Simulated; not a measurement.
# Se4As2Na2, PBEsol: a self-consistent calculation at fixed positions

Program: an electronic-structure code (development build), plane waves with its own PAW datasets. The cell is a known structure type with other elements put in, then strained and with its atoms displaced. It was generated, and needn't be a real material.

## Input

Lengths are in Å, energies in eV and positions fractional. Keys for the starting density, mixing and convergence are left out.

```yaml
crystal:
  lattice:
    - [1.757951, 3.175261, -0.000216]
    - [-1.871141, 3.240611, -0.002304]
    - [0.00901, -0.006275, 15.706691]
  atoms:
    - { symbol: Se, position: [0.318554, 0.339711, 0.143459] }
    - { symbol: Se, position: [0.669822, 0.651287, 0.64393] }
    - { symbol: Se, position: [0.329739, 0.334637, 0.362153] }
    - { symbol: Se, position: [0.664181, 0.674079, 0.855132] }
    - { symbol: As, position: [0.993245, 0.014062, 0.249149] }
    - { symbol: As, position: [0.996128, 0.999069, 0.751678] }
    - { symbol: Na, position: [0.989865, 0.012055, 0.000181] }
    - { symbol: Na, position: [0.992454, 0.015299, 0.501717] }
kpoints:
  mp_grid: { grid: [6, 6, 2], shift: [0.0, 0.0, 0.5] }
magnetization:
  spin_polarized: false
scf:
  occupations: { method: fermi_dirac }
  lower_state_search: "off"
hamiltonian:
  pseudopotentials: { kind: paw }
  xc: pbesol
basis:
  ecutwfc: 420
```

## Result

- Free energy: -34277.2116 eV per cell, -4284.6514 eV per atom (its zero depends on the PAW datasets)
- Energy extrapolated to zero smearing: -34277.2058 eV per cell
- Valence electrons: 112
- k-points at the start of the run: 36
- Spin: not polarised

Electrons near each atom are the smooth valence density's integral over a sphere (radii in Å: Se 1.40, As 1.40, Na 1.40). The spheres may overlap, only waves up to 11 Å⁻¹ are summed, and the values aren't ionic charges.

| Atom | Electrons |
|---|---|
| Se 1 | 14.98 |
| Se 2 | 14.99 |
| Se 3 | 14.95 |
| Se 4 | 15.01 |
| As 5 | 13.73 |
| As 6 | 13.80 |
| Na 7 | 8.26 |
| Na 8 | 8.27 |

Long-wave Fourier components of the smooth valence density, as the integral over the cell of the density times exp(-iG·r), in electrons:

| h k l | d, Å | Re | Im |
|---|---|---|---|
| 0 0 1 | 15.707 | -0.28 | 0.55 |
| 0 0 2 | 7.853 | -24.1 | 0.12 |
| 0 0 3 | 5.236 | -1.37 | -1.52 |
| 0 0 4 | 3.927 | -8.21 | 0.79 |
| 0 1 0 | 3.207 | 10.7 | -2.06 |
| 1 1 0 | 3.206 | 11.5 | -1.20 |
| 0 1 -1 | 3.143 | 31.8 | 1.04 |
| 1 1 -1 | 3.142 | -30.0 | -0.53 |
| 0 0 5 | 3.141 | 3.00 | -0.37 |
| 1 1 1 | 3.141 | 28.9 | 1.02 |
| 0 1 1 | 3.141 | -29.8 | 0.93 |
| 1 0 0 | 3.110 | 12.7 | 0.86 |
| 1 0 1 | 3.051 | -29.5 | -0.94 |
| 1 0 -1 | 3.051 | 30.6 | 0.93 |

This state isn't known to be the ground state.
